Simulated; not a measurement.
# Ga3Mg3La3, LDA with spin-orbit coupling: a self-consistent calculation at fixed positions

Program: an electronic-structure code (development build), plane waves with its own PAW datasets. The cell is strained, with displaced atoms. It was generated, and needn't be a real material.

## Input

Lengths are in Å, energies in eV and positions fractional. Keys for the starting density, mixing and convergence are left out.

```yaml
crystal:
  lattice:
    - [7.87865, -0.067067, 0.00216]
    - [-3.997406, 6.634312, 0.195267]
    - [0.001306, 0.137071, 4.682688]
  atoms:
    - { symbol: Ga, position: [0.330634, 0.669721, 0.506217] }
    - { symbol: Ga, position: [0.670248, 0.337931, 0.510838] }
    - { symbol: Ga, position: [0.007339, 0.997751, 0.00696] }
    - { symbol: Mg, position: [0.250513, 0.999747, 0.515251] }
    - { symbol: Mg, position: [0.756001, 0.753104, 0.516972] }
    - { symbol: Mg, position: [0.013229, 0.234218, 0.519727] }
    - { symbol: La, position: [0.581176, 0.998254, 0.001904] }
    - { symbol: La, position: [0.420651, 0.412232, 0.99278] }
    - { symbol: La, position: [0.997699, 0.574392, 0.001859] }
kpoints:
  mp_grid: { grid: [3, 3, 4], shift: [0.0, 0.0, 0.5] }
magnetization:
  noncollinear: true
  spin_orbit: true
scf:
  occupations: { method: fermi_dirac }
hamiltonian:
  pseudopotentials: { kind: paw_fr }
  xc: lda
basis:
  ecutwfc: 420
```

## Result

- Free energy: -35073.6058 eV per cell, -3897.0673 eV per atom (its zero depends on the PAW datasets)
- Energy extrapolated to zero smearing: -35073.5345 eV per cell
- Valence electrons: 102
- k-points at the start of the run: 18
- Spin: spinor wavefunctions, with every site's spin moment under 0.01 μB

Electrons near each atom are the smooth valence density's integral over a sphere (radii in Å: Ga 1.40, Mg 1.40, La 1.40). The spheres may overlap, only waves up to 11 Å⁻¹ are summed, and the values aren't ionic charges.

| Atom | Electrons |
|---|---|
| Ga 1 | 11.99 |
| Ga 2 | 12.00 |
| Ga 3 | 11.97 |
| Mg 4 | 8.90 |
| Mg 5 | 8.89 |
| Mg 6 | 8.89 |
| La 7 | 8.16 |
| La 8 | 8.16 |
| La 9 | 8.16 |

Long-wave Fourier components of the smooth valence density, as its integral over the cell times exp(-iG·r), in electrons:

| h k l | d, Å | Re | Im |
|---|---|---|---|
| 1 -1 0 | 6.815 | 3.76 | -1.47 |
| 1 0 0 | 6.711 | 3.20 | -1.08 |
| 0 1 0 | 6.591 | 3.57 | -0.03 |
| 0 0 1 | 4.676 | -15.3 | 3.62 |
| 2 -1 0 | 3.939 | 18.5 | 4.62 |
| 0 1 1 | 3.925 | 8.30 | -0.93 |
| 1 -1 -1 | 3.910 | 7.33 | -0.62 |
| 1 0 1 | 3.894 | 7.84 | 0.08 |
| 1 -2 0 | 3.866 | 17.2 | -2.60 |
| 1 1 0 | 3.810 | 16.0 | -6.09 |
| 1 -1 1 | 3.804 | 7.44 | 0.14 |
| 1 0 -1 | 3.782 | 8.07 | 0.52 |
| 0 1 -1 | 3.712 | 7.13 | -0.15 |
| 2 -2 0 | 3.407 | 3.36 | 0.20 |

This state isn't known to be the ground state.
